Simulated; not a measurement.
# Si4La4Ru4, RPBE: a self-consistent calculation at fixed positions

Program: an electronic-structure code (development build), plane waves with its own PAW datasets. The cell is strained, with displaced atoms. It was generated, and needn't be a real material.

## Input

Lengths are in Å, energies in eV and positions fractional. Keys for the starting density, mixing and convergence are left out.

```yaml
crystal:
  lattice:
    - [8.676599, 0.018832, -0.129988]
    - [0.009416, 4.394435, -0.0173]
    - [-0.109244, -0.029078, 6.96974]
  atoms:
    - { symbol: Si, position: [0.129618, 0.256712, 0.18642] }
    - { symbol: Si, position: [0.627037, 0.250031, 0.182864] }
    - { symbol: Si, position: [0.371847, 0.749781, 0.821663] }
    - { symbol: Si, position: [0.870671, 0.746733, 0.821974] }
    - { symbol: La, position: [0.128226, 0.247936, 0.678278] }
    - { symbol: La, position: [0.63038, 0.249201, 0.690378] }
    - { symbol: La, position: [0.374513, 0.743461, 0.312333] }
    - { symbol: La, position: [0.874624, 0.755897, 0.299226] }
    - { symbol: Ru, position: [0.366895, 0.258018, 0.997387] }
    - { symbol: Ru, position: [0.878953, 0.237602, 0.995743] }
    - { symbol: Ru, position: [0.128786, 0.747429, 0.993729] }
    - { symbol: Ru, position: [0.626873, 0.754784, 0.999553] }
kpoints:
  mp_grid: { grid: [2, 4, 3], shift: [0.5, 0.0, 0.0] }
magnetization:
  spin_polarized: false
scf:
  occupations: { method: fermi_dirac, width: 0.0402 }
  lower_state_search: "off"
hamiltonian:
  pseudopotentials: { kind: paw }
  xc: rpbe
basis:
  ecutwfc: 420
```

## Result

- Free energy: -51147.3644 eV per cell, -4262.2804 eV per atom (its zero depends on the PAW datasets)
- Energy extrapolated to zero smearing: -51147.3316 eV per cell
- Valence electrons: 124
- k-points at the start of the run: 12
- Spin: not polarised

Electrons near each atom are the smooth valence density's integral over a sphere (radii in Å: Si 1.40, La 1.40, Ru 1.40). The spheres may overlap, only waves up to 11 Å⁻¹ are summed, and the values aren't ionic charges.

| Atom | Electrons |
|---|---|
| Si 1 | 3.53 |
| Si 2 | 3.48 |
| Si 3 | 3.58 |
| Si 4 | 3.59 |
| La 5 | 8.27 |
| La 6 | 8.28 |
| La 7 | 8.27 |
| La 8 | 8.30 |
| Ru 9 | 15.27 |
| Ru 10 | 15.27 |
| Ru 11 | 15.26 |
| Ru 12 | 15.28 |

Long-wave Fourier components of the smooth valence density, as its integral over the cell times exp(-iG·r), in electrons:

| h k l | d, Å | Re | Im |
|---|---|---|---|
| 1 0 0 | 8.673 | 0.73 | -0.86 |
| 0 0 1 | 6.967 | 50.4 | 0.72 |
| 1 0 -1 | 5.515 | 0.45 | -0.19 |
| 1 0 1 | 5.352 | 0.71 | 0.19 |
| 0 1 0 | 4.394 | 0.45 | 0.04 |
| 2 0 0 | 4.337 | -2.79 | -0.04 |
| 1 1 0 | 3.926 | 0.43 | 1.05 |
| 1 -1 0 | 3.913 | 1.49 | 2.57 |
| 2 0 -1 | 3.733 | -15.2 | 1.25 |
| 0 1 -1 | 3.730 | -13.5 | 0.67 |
| 0 1 1 | 3.703 | 14.3 | 0.96 |
| 2 0 1 | 3.632 | 12.3 | 0.17 |
| 0 0 2 | 3.484 | 24.5 | 1.13 |
| 1 1 -1 | 3.452 | -0.22 | 0.73 |

This state isn't known to be the ground state.
